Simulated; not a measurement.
# N2Ti2I2H, PBE: a self-consistent calculation at fixed positions

Program: an electronic-structure code (development build), plane waves with its own PAW datasets. The cell is a crystal's, with a point defect. It was generated, and needn't be a real material.

## Input

Lengths are in Å, energies in eV and positions fractional. Keys for the starting density, mixing and convergence are left out.

```yaml
crystal:
  lattice:
    - [3.927231, 0.012785, 0.042729]
    - [0.011403, 3.418131, -0.062898]
    - [0.097092, -0.160243, 8.845554]
  atoms:
    - { symbol: "N", position: [0.008459, 0.992901, 0.96779] }
    - { symbol: "N", position: [0.491238, 0.498093, 0.03789] }
    - { symbol: Ti, position: [0.020468, 0.490589, 0.078209] }
    - { symbol: Ti, position: [0.526282, 0.998887, 0.914954] }
    - { symbol: I, position: [0.005935, 0.995465, 0.324116] }
    - { symbol: I, position: [0.49967, 0.489133, 0.702745] }
    - { symbol: H, position: [0.025128, 0.042953, 0.682425] }
kpoints:
  mp_grid: { grid: [5, 5, 2], shift: [0.0, 0.0, 0.5] }
magnetization:
  spin_polarized: false
scf:
  occupations: { method: fermi_dirac }
  lower_state_search: "off"
hamiltonian:
  pseudopotentials: { kind: paw }
  xc: pbe
basis:
  ecutwfc: 420
```

## Result

- Free energy: -20812.7206 eV per cell, -2973.2458 eV per atom (its zero depends on the PAW datasets)
- Energy extrapolated to zero smearing: -20812.6940 eV per cell
- Valence electrons: 69
- k-points at the start of the run: 25
- Spin: not polarised

Electrons near each atom are the smooth valence density's integral over a sphere (radii in Å: N 1.02, Ti 1.40, I 1.40, H 0.66). The spheres may overlap, only waves up to 11 Å⁻¹ are summed, and the values aren't ionic charges.

| Atom | Electrons |
|---|---|
| N 1 | 5.04 |
| N 2 | 5.02 |
| Ti 3 | 11.79 |
| Ti 4 | 11.77 |
| I 5 | 15.17 |
| I 6 | 15.23 |
| H 7 | 0.50 |

Long-wave Fourier components of the smooth valence density, as the integral over the cell of the density times exp(-iG·r), in electrons:

| h k l | d, Å | Re | Im |
|---|---|---|---|
| 0 0 1 | 8.839 | 16.6 | 2.04 |
| 0 0 2 | 4.420 | -1.96 | 2.78 |
| 1 0 0 | 3.926 | 0.81 | -0.74 |
| 1 0 1 | 3.618 | -3.36 | -27.1 |
| 1 0 -1 | 3.559 | -0.42 | 26.9 |
| 0 1 0 | 3.416 | 0.82 | -0.92 |
| 0 1 -1 | 3.227 | -2.93 | 10.1 |
| 0 1 1 | 3.148 | -1.21 | -10.0 |
| 1 0 2 | 2.968 | 0.96 | 3.88 |
| 0 0 3 | 2.946 | 24.0 | -4.95 |
| 1 0 -2 | 2.904 | 4.12 | -3.73 |
| 0 1 -2 | 2.752 | 2.47 | -26.2 |
| 0 1 2 | 2.656 | 0.20 | 26.0 |
| 1 1 0 | 2.587 | 11.5 | 1.97 |

This state isn't known to be the ground state.
